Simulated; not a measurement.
# Hf2Si2Se2, a composed functional: a self-consistent calculation at fixed positions

Program: an electronic-structure code (development build), plane waves with its own PAW datasets. The cell matches entry 1538433 of the Crystallography Open Database, at 0.996 times its volume per atom.

## Input

Lengths are in Å, energies in eV and positions fractional. Keys for the starting density, mixing and convergence are left out.

```yaml
crystal:
  lattice:
    - [3.625216, 0.0, 0.0]
    - [0.0, 3.625216, 0.0]
    - [0.0, 0.0, 8.309034]
  atoms:
    - { symbol: Hf, position: [0.0, 0.5, 0.259] }
    - { symbol: Hf, position: [0.5, 0.0, 0.741] }
    - { symbol: Si, position: [0.0, 0.0, 0.0] }
    - { symbol: Si, position: [0.5, 0.5, 0.0] }
    - { symbol: Se, position: [0.0, 0.5, 0.615] }
    - { symbol: Se, position: [0.5, 0.0, 0.385] }
kpoints:
  mp_grid: { grid: [3, 3, 1], shift: [0, 0, 0] }
magnetization:
  spin_polarized: false
scf:
  occupations: { method: fermi_dirac }
hamiltonian:
  pseudopotentials: { kind: paw }
  xc: { exchange: pbesol, correlation: pbesol, exx: { coeff: 0.424 } }
basis:
  ecutwfc: 420
```

## Result

The hybrid ran on the mesh above. Its free energy and density were then corrected to a 5×5×2 mesh, by adding the change that a PBEsol run showed between the two meshes.

- Free energy: -43469.0018 eV per cell, -7244.8336 eV per atom (its zero depends on the PAW datasets)
- Valence electrons: 92
- k-points at the start of the run: 3
- Spin: not polarised

Electrons near each atom are the smooth valence density's integral over a sphere (radii in Å: Hf 1.40, Si 1.40, Se 1.40). The spheres may overlap, only waves up to 11 Å⁻¹ are summed, and the values aren't ionic charges.

| Atom | Electrons |
|---|---|
| Hf 1 | 23.88 |
| Hf 2 | 23.88 |
| Si 3 | 3.56 |
| Si 4 | 3.56 |
| Se 5 | 15.27 |
| Se 6 | 15.27 |

Long-wave Fourier components of the smooth valence density, as its integral over the cell times exp(-iG·r), in electrons:

| h k l | d, Å | Re | Im |
|---|---|---|---|
| 0 0 1 | 8.309 | -18.5 | 0.00 |
| 0 0 2 | 4.154 | -33.5 | 0.00 |
| 0 1 1 | 3.323 | 0.00 | 21.4 |
| 0 1 -1 | 3.323 | 0.00 | -21.4 |
| 1 0 1 | 3.323 | 0.00 | -21.4 |
| 1 0 -1 | 3.323 | 0.00 | 21.4 |
| 0 0 3 | 2.770 | 18.5 | 0.00 |
| 0 1 2 | 2.732 | 0.00 | 16.7 |
| 0 1 -2 | 2.732 | 0.00 | -16.7 |
| 1 0 2 | 2.732 | 0.00 | -16.7 |
| 1 0 -2 | 2.732 | 0.00 | 16.7 |
| 1 1 0 | 2.563 | -49.0 | 0.00 |
| 1 -1 0 | 2.563 | -49.0 | 0.00 |
| 1 1 1 | 2.450 | 16.7 | 0.00 |

This state isn't known to be the ground state.
